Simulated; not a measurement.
# CF6N2, a composed functional: a self-consistent calculation at fixed positions

Program: an electronic-structure code (development build), plane waves with its own PAW datasets. The cell is a known structure type with other elements put in, at an estimated volume. It was generated, and needn't be a real material.

## Input

Lengths are in Å, energies in eV and positions fractional. Keys for the starting density, mixing and convergence are left out.

```yaml
crystal:
  lattice:
    - [5.535276, 0.0, 0.0]
    - [-2.767638, 4.793693, 0.0]
    - [0.0, 0.0, 4.583901]
  atoms:
    - { symbol: C, position: [0.0, 0.0, 0.0] }
    - { symbol: F, position: [0.136, 0.864, 0.2] }
    - { symbol: F, position: [0.136, 0.272, 0.2] }
    - { symbol: F, position: [0.728, 0.864, 0.2] }
    - { symbol: F, position: [0.864, 0.136, 0.8] }
    - { symbol: F, position: [0.272, 0.136, 0.8] }
    - { symbol: F, position: [0.864, 0.728, 0.8] }
    - { symbol: "N", position: [0.33333, 0.66667, 0.25] }
    - { symbol: "N", position: [0.66667, 0.33333, 0.75] }
kpoints:
  mp_grid: { grid: [4, 4, 4], shift: [0.0, 0.0, 0.5] }
magnetization:
  spin_polarized: false
scf:
  occupations: { method: fermi_dirac }
  lower_state_search: "off"
hamiltonian:
  pseudopotentials: { kind: paw }
  xc: { exchange: { pbe: 0.3, rpw86: 0.7 }, correlation: lda }
total_charge: -1
basis:
  ecutwfc: 420
```

## Result

- Free energy: -5956.3401 eV per cell, -661.8156 eV per atom (its zero depends on the PAW datasets)
- Energy extrapolated to zero smearing: -5956.2362 eV per cell
- Valence electrons: 57
- k-points at the start of the run: 10
- Spin: not polarised

Electrons near each atom are the smooth valence density's integral over a sphere (radii in Å: C 1.06, F 0.96, N 1.02). The spheres may overlap, only waves up to 11 Å⁻¹ are summed, and the values aren't ionic charges.

| Atom | Electrons |
|---|---|
| C 1 | 4.13 |
| F 2 | 6.70 |
| F 3 | 6.70 |
| F 4 | 6.70 |
| F 5 | 6.70 |
| F 6 | 6.70 |
| F 7 | 6.70 |
| N 8 | 4.16 |
| N 9 | 4.16 |

Long-wave Fourier components of the smooth valence density, as its integral over the cell times exp(-iG·r), in electrons:

| h k l | d, Å | Re | Im |
|---|---|---|---|
| 0 1 0 | 4.794 | 13.6 | 0.00 |
| 1 0 0 | 4.794 | 13.6 | 0.00 |
| 1 -1 0 | 4.794 | 13.6 | 0.00 |
| 0 0 1 | 4.584 | 14.3 | 0.00 |
| 0 1 1 | 3.313 | 17.5 | 0.00 |
| 0 1 -1 | 3.313 | -5.22 | 0.00 |
| 1 0 1 | 3.313 | -5.22 | 0.00 |
| 1 0 -1 | 3.313 | 17.5 | 0.00 |
| 1 -1 1 | 3.313 | 17.5 | 0.00 |
| 1 -1 -1 | 3.313 | -5.22 | 0.00 |
| 1 1 0 | 2.768 | 0.75 | 0.00 |
| 1 -2 0 | 2.768 | 0.75 | 0.00 |
| 2 -1 0 | 2.768 | 0.75 | 0.00 |
| 0 2 0 | 2.397 | -12.9 | 0.00 |

This state isn't known to be the ground state.
